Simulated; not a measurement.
# Ti5Se8Tl, PBE: a self-consistent calculation at fixed positions

Program: an electronic-structure code (development build), plane waves with its own PAW datasets. The cell is strained, with displaced atoms. It was generated, and needn't be a real material.

## Input

Lengths are in Å, energies in eV and positions fractional. Keys for the starting density, mixing and convergence are left out.

```yaml
crystal:
  lattice:
    - [-0.029022, 3.438603, -0.038253]
    - [9.347755, -1.795322, 0.150715]
    - [2.086686, 0.076267, -8.822645]
  atoms:
    - { symbol: Ti, position: [0.139521, 0.310765, 0.523362] }
    - { symbol: Ti, position: [0.833516, 0.688946, 0.503592] }
    - { symbol: Ti, position: [0.81607, 0.61018, 0.834095] }
    - { symbol: Ti, position: [0.249427, 0.430729, 0.139262] }
    - { symbol: Se, position: [0.647434, 0.301808, 0.005124] }
    - { symbol: Se, position: [0.365243, 0.701328, 0.990225] }
    - { symbol: Se, position: [0.910469, 0.852863, 0.68467] }
    - { symbol: Se, position: [0.051476, 0.146783, 0.314897] }
    - { symbol: Ti, position: [0.539598, 0.992032, 0.46467] }
    - { symbol: Se, position: [0.263735, 0.50521, 0.645733] }
    - { symbol: Se, position: [0.709462, 0.47865, 0.352431] }
    - { symbol: Se, position: [0.555724, 0.16565, 0.682991] }
    - { symbol: Se, position: [0.440008, 0.818364, 0.334651] }
    - { symbol: Tl, position: [0.993372, 0.998179, 0.980804] }
kpoints:
  mp_grid: { grid: [5, 2, 2], shift: [0.5, 0.5, 0.5] }
magnetization:
  spin_polarized: false
scf:
  occupations: { method: fermi_dirac }
  lower_state_search: "off"
hamiltonian:
  pseudopotentials: { kind: paw }
  xc: pbe
basis:
  ecutwfc: 420
```

## Result

- Free energy: -67708.0844 eV per cell, -4836.2917 eV per atom (its zero depends on the PAW datasets)
- Energy extrapolated to zero smearing: -67707.9091 eV per cell
- Valence electrons: 201
- k-points at the start of the run: 10
- Spin: not polarised

Electrons near each atom are the smooth valence density's integral over a sphere (radii in Å: Ti 1.40, Se 1.40, Tl 1.40). The spheres may overlap, only waves up to 11 Å⁻¹ are summed, and the values aren't ionic charges.

| Atom | Electrons |
|---|---|
| Ti 1 | 11.20 |
| Ti 2 | 11.26 |
| Ti 3 | 11.02 |
| Ti 4 | 10.88 |
| Se 5 | 15.02 |
| Se 6 | 15.14 |
| Se 7 | 15.22 |
| Se 8 | 15.23 |
| Ti 9 | 11.28 |
| Se 10 | 15.33 |
| Se 11 | 15.22 |
| Se 12 | 15.13 |
| Se 13 | 15.40 |
| Tl 14 | 11.17 |

Long-wave Fourier components of the smooth valence density, as the integral over the cell of the density times exp(-iG·r), in electrons:

| h k l | d, Å | Re | Im |
|---|---|---|---|
| 0 1 0 | 9.111 | -11.4 | 2.39 |
| 0 0 1 | 8.850 | -22.5 | 3.03 |
| 0 1 1 | 7.172 | -16.1 | -0.63 |
| 0 1 -1 | 5.755 | 3.00 | -0.62 |
| 0 2 0 | 4.556 | -4.91 | 0.59 |
| 0 2 1 | 4.463 | 3.95 | -5.94 |
| 0 0 2 | 4.425 | 15.3 | 4.42 |
| 0 1 2 | 4.370 | -18.5 | 10.0 |
| 0 2 -1 | 3.735 | -20.3 | 1.41 |
| 0 1 -2 | 3.679 | 10.1 | -7.52 |
| 0 2 2 | 3.586 | 1.28 | 6.08 |
| 1 -1 0 | 3.391 | 6.88 | 6.41 |
| 1 0 0 | 3.365 | -7.35 | 4.98 |
| 1 0 1 | 3.211 | -11.2 | 2.25 |

This state isn't known to be the ground state.
